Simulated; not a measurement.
# MgB2, PBE: a self-consistent calculation at fixed positions

Program: an electronic-structure code (development build), plane waves with its own PAW datasets. The cell is a slab in vacuum. It was generated, and needn't be a real material.

## Input

Lengths are in Å, energies in eV and positions fractional. Keys for the starting density, mixing and convergence are left out.

```yaml
crystal:
  lattice:
    - [3.058948, 0.0, 0.0]
    - [-1.622339, 4.420634, 0.0]
    - [0.0, 0.0, 17.88001469]
  atoms:
    - { symbol: Mg, position: [0.199249, 0.836166, 0.50819971] }
    - { symbol: B, position: [0.424247, 0.395889, 0.47539111] }
    - { symbol: B, position: [0.957734, 0.261895, 0.52460889] }
kpoints:
  mp_grid: { grid: [6, 4, 1], shift: [0.5, 0.5, 0.0] }
magnetization:
  spin_polarized: false
scf:
  occupations: { method: fermi_dirac }
  lower_state_search: "off"
hamiltonian:
  pseudopotentials: { kind: paw }
  xc: pbe
efield:
  axis: 3
  dipole_correction: true
basis:
  ecutwfc: 420
```

## Result

- Free energy: -2231.9519 eV per cell, -743.9840 eV per atom (its zero depends on the PAW datasets)
- Energy extrapolated to zero smearing: -2231.9226 eV per cell
- Valence electrons: 16
- k-points at the start of the run: 12
- Spin: not polarised

Electrons near each atom are the smooth valence density's integral over a sphere (radii in Å: Mg 1.40, B 1.15). The spheres may overlap, only waves up to 11 Å⁻¹ are summed, and the values aren't ionic charges.

| Atom | Electrons |
|---|---|
| Mg 1 | 8.94 |
| B 2 | 2.68 |
| B 3 | 2.74 |

Long-wave Fourier components of the smooth valence density, as its integral over the cell times exp(-iG·r), in electrons:

| h k l | d, Å | Re | Im |
|---|---|---|---|
| 0 0 1 | 17.880 | -15.6 | 0.50 |
| 0 0 2 | 8.940 | 14.6 | -0.96 |
| 0 0 3 | 5.960 | -13.2 | 1.37 |
| 0 0 4 | 4.470 | 11.5 | -1.71 |
| 0 1 0 | 4.421 | 2.33 | 3.48 |
| 0 1 1 | 4.291 | -2.57 | -3.11 |
| 0 1 -1 | 4.291 | -2.15 | -3.99 |
| 0 1 2 | 3.963 | 2.87 | 2.90 |
| 0 1 -2 | 3.963 | 2.01 | 4.56 |
| 0 0 5 | 3.576 | -9.96 | 1.98 |
| 0 1 3 | 3.551 | -3.22 | -2.82 |
| 0 1 -3 | 3.551 | -1.88 | -5.11 |
| 0 1 4 | 3.143 | 3.57 | 2.84 |
| 0 1 -4 | 3.143 | 1.72 | 5.56 |

This state isn't known to be the ground state.
